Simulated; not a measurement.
# Zn2C2O6, PBE: a self-consistent calculation at fixed positions

Program: an electronic-structure code (development build), plane waves with its own PAW datasets. The cell is disordered. It was generated, and needn't be a real material.

## Input

Lengths are in Å, energies in eV and positions fractional. Keys for the starting density, mixing and convergence are left out.

```yaml
crystal:
  lattice:
    - [3.993706, -1.088671, -0.187285]
    - [1.137634, 4.347842, -0.120268]
    - [-0.855533, 0.110324, 5.096705]
  atoms:
    - { symbol: Zn, position: [0.451649, 0.845455, 0.354606] }
    - { symbol: Zn, position: [0.012916, 0.635437, 0.705577] }
    - { symbol: C, position: [0.893603, 0.886731, 0.127584] }
    - { symbol: C, position: [0.033798, 0.434196, 0.125367] }
    - { symbol: O, position: [0.310674, 0.337897, 0.468839] }
    - { symbol: O, position: [0.961095, 0.077198, 0.495123] }
    - { symbol: O, position: [0.379142, 0.30688, 0.937955] }
    - { symbol: O, position: [0.696383, 0.387918, 0.335557] }
    - { symbol: O, position: [0.535133, 0.848922, 0.810607] }
    - { symbol: O, position: [0.685171, 0.222273, 0.720653] }
kpoints:
  mp_grid: { grid: [5, 4, 4], shift: [0.5, 0.0, 0.5] }
magnetization:
  spin_polarized: false
scf:
  occupations: { method: fermi_dirac }
  lower_state_search: "off"
hamiltonian:
  pseudopotentials: { kind: paw }
  xc: pbe
basis:
  ecutwfc: 420
```

## Result

- Free energy: -10514.1682 eV per cell, -1051.4168 eV per atom (its zero depends on the PAW datasets)
- Energy extrapolated to zero smearing: -10514.0704 eV per cell
- Valence electrons: 68
- k-points at the start of the run: 40
- Spin: not polarised

Electrons near each atom are the smooth valence density's integral over a sphere (radii in Å: Zn 1.40, C 1.06, O 0.95). The spheres may overlap, only waves up to 11 Å⁻¹ are summed, and the values aren't ionic charges.

| Atom | Electrons |
|---|---|
| Zn 1 | 11.03 |
| Zn 2 | 11.08 |
| C 3 | 3.15 |
| C 4 | 3.14 |
| O 5 | 5.38 |
| O 6 | 5.40 |
| O 7 | 5.32 |
| O 8 | 5.38 |
| O 9 | 5.37 |
| O 10 | 5.31 |

Long-wave Fourier components of the smooth valence density, as the integral over the cell of the density times exp(-iG·r), in electrons:

| h k l | d, Å | Re | Im |
|---|---|---|---|
| 0 0 1 | 5.048 | -11.8 | 3.69 |
| 0 1 0 | 4.490 | -1.40 | 0.53 |
| 1 0 0 | 4.051 | -3.83 | 0.97 |
| 1 0 -1 | 3.544 | 0.84 | -6.48 |
| 0 1 -1 | 3.442 | -1.32 | 3.12 |
| 0 1 1 | 3.273 | -3.20 | -3.54 |
| 1 -1 0 | 3.037 | -8.12 | 1.15 |
| 1 1 0 | 2.979 | -5.08 | 3.96 |
| 1 0 1 | 2.878 | -2.29 | 6.21 |
| 1 1 -1 | 2.807 | 8.43 | 9.34 |
| 1 -1 -1 | 2.757 | -2.02 | 2.06 |
| 0 0 2 | 2.524 | -6.51 | 8.82 |
| 1 -1 1 | 2.471 | 7.48 | -6.16 |
| 1 0 -2 | 2.378 | -2.72 | 10.1 |

This state isn't known to be the ground state.
